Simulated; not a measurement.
# Sr16O15N, PBE: a self-consistent calculation at fixed positions

Program: an electronic-structure code (development build), plane waves with its own PAW datasets. The cell is a crystal's, with a point defect. It was generated, and needn't be a real material.

## Input

Lengths are in Å, energies in eV and positions fractional. Keys for the starting density, mixing and convergence are left out.

```yaml
crystal:
  lattice:
    - [-5.1289848, 5.1289848, 5.1289848]
    - [5.1289848, -5.1289848, 5.1289848]
    - [5.1289848, 5.1289848, -5.1289848]
  atoms:
    - { symbol: Sr, position: [0.994050319, 0.994050319, 0.0] }
    - { symbol: Sr, position: [0.994050319, 0.25, 0.744050319] }
    - { symbol: Sr, position: [0.0, 0.5, 0.5] }
    - { symbol: Sr, position: [0.0, 0.75, 0.25] }
    - { symbol: Sr, position: [0.25, 0.994050319, 0.744050319] }
    - { symbol: Sr, position: [0.25, 0.25, 0.5] }
    - { symbol: Sr, position: [0.25, 0.505949681, 0.255949681] }
    - { symbol: Sr, position: [0.25, 0.75, 0.0] }
    - { symbol: Sr, position: [0.5, 0.0, 0.5] }
    - { symbol: Sr, position: [0.505949681, 0.25, 0.255949681] }
    - { symbol: Sr, position: [0.505949681, 0.505949681, 0.0] }
    - { symbol: Sr, position: [0.5, 0.75, 0.75] }
    - { symbol: Sr, position: [0.75, 0.0, 0.25] }
    - { symbol: Sr, position: [0.75, 0.25, 0.0] }
    - { symbol: Sr, position: [0.75, 0.5, 0.75] }
    - { symbol: Sr, position: [0.75, 0.75, 0.5] }
    - { symbol: O, position: [0.5, 0.5, 0.5] }
    - { symbol: O, position: [0.5, 0.75, 0.25] }
    - { symbol: O, position: [0.5, 0.0, 0.0] }
    - { symbol: O, position: [0.5, 0.25, 0.75] }
    - { symbol: O, position: [0.75, 0.5, 0.25] }
    - { symbol: O, position: [0.75, 0.75, 0.0] }
    - { symbol: O, position: [0.75, 0.0, 0.75] }
    - { symbol: O, position: [0.75, 0.25, 0.5] }
    - { symbol: O, position: [0.0, 0.5, 0.0] }
    - { symbol: O, position: [0.0, 0.75, 0.75] }
    - { symbol: O, position: [0.0, 0.0, 0.5] }
    - { symbol: O, position: [0.0, 0.25, 0.25] }
    - { symbol: O, position: [0.25, 0.5, 0.75] }
    - { symbol: O, position: [0.25, 0.75, 0.5] }
    - { symbol: O, position: [0.25, 0.0, 0.25] }
    - { symbol: "N", position: [0.25, 0.25, 0.0], spin: 1.0 }
kpoints:
  mp_grid: { grid: [3, 3, 3], shift: [0.5, 0.5, 0.5] }
magnetization:
  spin_polarized: true
scf:
  occupations: { method: fermi_dirac, width: 0.0162 }
hamiltonian:
  pseudopotentials: { kind: paw }
  xc: pbe
basis:
  ecutwfc: 420
```

## Result

- Free energy: -65647.1342 eV per cell, -2051.4729 eV per atom (its zero depends on the PAW datasets)
- Energy extrapolated to zero smearing: -65647.1342 eV per cell
- Valence electrons: 255
- k-points at the start of the run: 14 (the crystal's symmetry wasn't imposed)
- Spin: collinear

Electrons near each atom are the smooth valence density's integral over a sphere (radii in Å: Sr 1.40, O 0.95, N 1.02). The spheres may overlap, only waves up to 11 Å⁻¹ are summed, and the values aren't ionic charges. The spin moments are the program's own, from other spheres that don't overlap.

| Atom | Electrons | Spin moment, μB |
|---|---|---|
| Sr 1 | 8.17 | 0.01 |
| Sr 2 | 8.17 | 0.01 |
| Sr 3 | 8.17 | 0.00 |
| Sr 4 | 8.17 | 0.00 |
| Sr 5 | 8.17 | 0.01 |
| Sr 6 | 8.16 | 0.00 |
| Sr 7 | 8.17 | 0.01 |
| Sr 8 | 8.16 | 0.00 |
| Sr 9 | 8.17 | 0.00 |
| Sr 10 | 8.17 | 0.01 |
| Sr 11 | 8.17 | 0.01 |
| Sr 12 | 8.17 | 0.00 |
| Sr 13 | 8.17 | 0.00 |
| Sr 14 | 8.16 | 0.00 |
| Sr 15 | 8.17 | 0.00 |
| Sr 16 | 8.16 | 0.00 |
| O 17 | 5.63 | 0.00 |
| O 18 | 5.63 | 0.01 |
| O 19 | 5.63 | 0.01 |
| O 20 | 5.63 | 0.00 |
| O 21 | 5.63 | 0.00 |
| O 22 | 5.65 | 0.01 |
| O 23 | 5.63 | 0.00 |
| O 24 | 5.65 | 0.01 |
| O 25 | 5.63 | 0.01 |
| O 26 | 5.63 | 0.01 |
| O 27 | 5.63 | 0.00 |
| O 28 | 5.63 | 0.00 |
| O 29 | 5.63 | 0.01 |
| O 30 | 5.65 | 0.01 |
| O 31 | 5.63 | 0.01 |
| N 32 | 4.61 | 0.75 |

Long-wave Fourier components of the smooth valence density, as its integral over the cell times exp(-iG·r), in electrons:

| h k l | d, Å | Re | Im |
|---|---|---|---|
| 0 0 1 | 7.253 | -2.28 | 0.00 |
| 0 1 0 | 7.253 | 0.00 | 2.23 |
| 0 1 -1 | 7.253 | 0.00 | 2.23 |
| 1 0 0 | 7.253 | 0.00 | 2.28 |
| 1 0 -1 | 7.253 | 0.00 | 2.28 |
| 1 -1 0 | 7.253 | -2.23 | 0.00 |
| 1 1 -1 | 5.129 | 1.05 | 0.00 |
| 1 -1 1 | 5.129 | -1.05 | 0.00 |
| 1 -1 -1 | 5.129 | -1.05 | 0.00 |
| 0 1 1 | 4.188 | 0.00 | 2.04 |
| 0 1 -2 | 4.188 | 0.00 | 2.04 |
| 0 2 -1 | 4.188 | 1.90 | 0.00 |
| 1 0 1 | 4.188 | 0.00 | 2.07 |
| 1 0 -2 | 4.188 | 0.00 | 2.07 |

This state isn't known to be the ground state.
